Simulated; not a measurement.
# Cu4Si2Zr3, PBE: a self-consistent calculation at fixed positions

Program: an electronic-structure code (development build), plane waves with its own PAW datasets. The cell is disordered. It was generated, and needn't be a real material.

## Input

Lengths are in Å, energies in eV and positions fractional. Keys for the starting density, mixing and convergence are left out.

```yaml
crystal:
  lattice:
    - [5.254231, -0.295302, 0.216905]
    - [-0.046803, 6.040143, -0.061147]
    - [0.11832, 0.250193, 5.049139]
  atoms:
    - { symbol: Cu, position: [0.500123, 0.160937, 0.679218] }
    - { symbol: Cu, position: [0.768848, 0.785502, 0.598785] }
    - { symbol: Cu, position: [0.224523, 0.458785, 0.829325] }
    - { symbol: Cu, position: [0.171474, 0.872575, 0.272694] }
    - { symbol: Si, position: [0.120563, 0.945145, 0.809473] }
    - { symbol: Si, position: [0.773568, 0.44489, 0.843046] }
    - { symbol: Zr, position: [0.684969, 0.939752, 0.098198] }
    - { symbol: Zr, position: [0.971558, 0.263276, 0.423448] }
    - { symbol: Zr, position: [0.492342, 0.478804, 0.281152] }
kpoints:
  mp_grid: { grid: [4, 3, 4], shift: [0.5, 0.5, 0.5] }
magnetization:
  spin_polarized: false
scf:
  occupations: { method: fermi_dirac }
  lower_state_search: "off"
hamiltonian:
  pseudopotentials: { kind: paw }
  xc: pbe
basis:
  ecutwfc: 420
```

## Result

- Free energy: -40322.4233 eV per cell, -4480.2693 eV per atom (its zero depends on the PAW datasets)
- Energy extrapolated to zero smearing: -40322.2928 eV per cell
- Valence electrons: 120
- k-points at the start of the run: 24
- Spin: not polarised

Electrons near each atom are the smooth valence density's integral over a sphere (radii in Å: Cu 1.40, Si 1.40, Zr 1.40). The spheres may overlap, only waves up to 11 Å⁻¹ are summed, and the values aren't ionic charges.

| Atom | Electrons |
|---|---|
| Cu 1 | 18.81 |
| Cu 2 | 18.74 |
| Cu 3 | 18.53 |
| Cu 4 | 18.56 |
| Si 5 | 3.37 |
| Si 6 | 3.54 |
| Zr 7 | 10.06 |
| Zr 8 | 10.13 |
| Zr 9 | 10.10 |

Long-wave Fourier components of the smooth valence density, as its integral over the cell times exp(-iG·r), in electrons:

| h k l | d, Å | Re | Im |
|---|---|---|---|
| 0 1 0 | 6.022 | 7.06 | 2.92 |
| 1 0 0 | 5.245 | -5.74 | -4.52 |
| 0 0 1 | 5.042 | -15.6 | 9.73 |
| 1 -1 0 | 4.093 | 9.78 | -0.13 |
| 0 1 1 | 3.951 | 7.27 | -12.5 |
| 1 1 0 | 3.831 | -9.79 | 25.7 |
| 0 1 -1 | 3.786 | -23.4 | 9.72 |
| 1 0 1 | 3.758 | -6.71 | -24.9 |
| 1 0 -1 | 3.523 | 4.25 | -1.80 |
| 1 -1 1 | 3.211 | -16.1 | 14.0 |
| 1 1 1 | 3.166 | -22.8 | -31.8 |
| 1 -1 -1 | 3.146 | 1.62 | 10.1 |
| 0 2 0 | 3.011 | -1.46 | 23.0 |
| 1 1 -1 | 2.946 | 32.5 | 41.4 |

This state isn't known to be the ground state.
